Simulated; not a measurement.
# CdNi3N, HSE06: a self-consistent calculation at fixed positions

Program: an electronic-structure code (development build), plane waves with its own PAW datasets. The cell is strained, with displaced atoms. It was generated, and needn't be a real material.

## Input

Lengths are in Å, energies in eV and positions fractional. Keys for the starting density, mixing and convergence are left out.

```yaml
crystal:
  lattice:
    - [3.867862, -0.024975, 0.021613]
    - [-0.024975, 3.79949, -0.045947]
    - [0.021613, -0.045947, 3.887116]
  atoms:
    - { symbol: Cd, position: [0.015432, 0.001698, 0.063315] }
    - { symbol: Ni, position: [0.942184, 0.494702, 0.541991], spin: 2.0 }
    - { symbol: Ni, position: [0.513639, 0.984235, 0.487302], spin: 2.0 }
    - { symbol: Ni, position: [0.466335, 0.46415, 0.004249], spin: 2.0 }
    - { symbol: "N", position: [0.508549, 0.537317, 0.488342] }
kpoints:
  mp_grid: { grid: [5, 5, 5], shift: [0, 0, 0] }
magnetization:
  spin_polarized: true
scf:
  occupations: { method: fermi_dirac }
hamiltonian:
  pseudopotentials: { kind: paw }
  xc: hse06
basis:
  ecutwfc: 420
```

## Result

- Free energy: -26154.5355 eV per cell, -5230.9071 eV per atom (its zero depends on the PAW datasets)
- Energy extrapolated to zero smearing: -26154.5181 eV per cell
- Valence electrons: 79
- k-points at the start of the run: 63
- Spin: collinear
- Total spin moment of the cell: about 0.9 μB

Electrons near each atom are the smooth valence density's integral over a sphere (radii in Å: Cd 1.40, Ni 1.38, N 1.02). The spheres may overlap, only waves up to 11 Å⁻¹ are summed, and the values aren't ionic charges. The spin moments are the program's own, from other spheres that don't overlap.

| Atom | Electrons | Spin moment, μB |
|---|---|---|
| Cd 1 | 19.00 | -0.01 |
| Ni 2 | 18.38 | 0.10 |
| Ni 3 | 18.48 | 0.34 |
| Ni 4 | 18.07 | 0.54 |
| N 5 | 5.28 | -0.08 |

Long-wave Fourier components of the smooth valence density, as its integral over the cell times exp(-iG·r), in electrons:

| h k l | d, Å | Re | Im |
|---|---|---|---|
| 0 0 1 | 3.886 | -4.11 | -4.00 |
| 1 0 0 | 3.867 | -4.11 | 2.22 |
| 0 1 0 | 3.798 | -3.05 | -1.63 |
| 1 0 1 | 2.756 | 1.39 | -9.76 |
| 0 1 -1 | 2.749 | 1.39 | 4.09 |
| 1 -1 0 | 2.728 | 3.41 | -2.52 |
| 1 0 -1 | 2.726 | 4.67 | -9.59 |
| 1 1 0 | 2.693 | 2.10 | -1.97 |
| 0 1 1 | 2.685 | 1.55 | -13.3 |
| 1 -1 1 | 2.259 | 41.5 | -6.48 |
| 1 1 -1 | 2.223 | 38.3 | 15.3 |
| 1 -1 -1 | 2.207 | 39.1 | 6.44 |
| 1 1 1 | 2.204 | 39.6 | 2.67 |
| 0 0 2 | 1.943 | 37.4 | -10.2 |

This state isn't known to be the ground state.
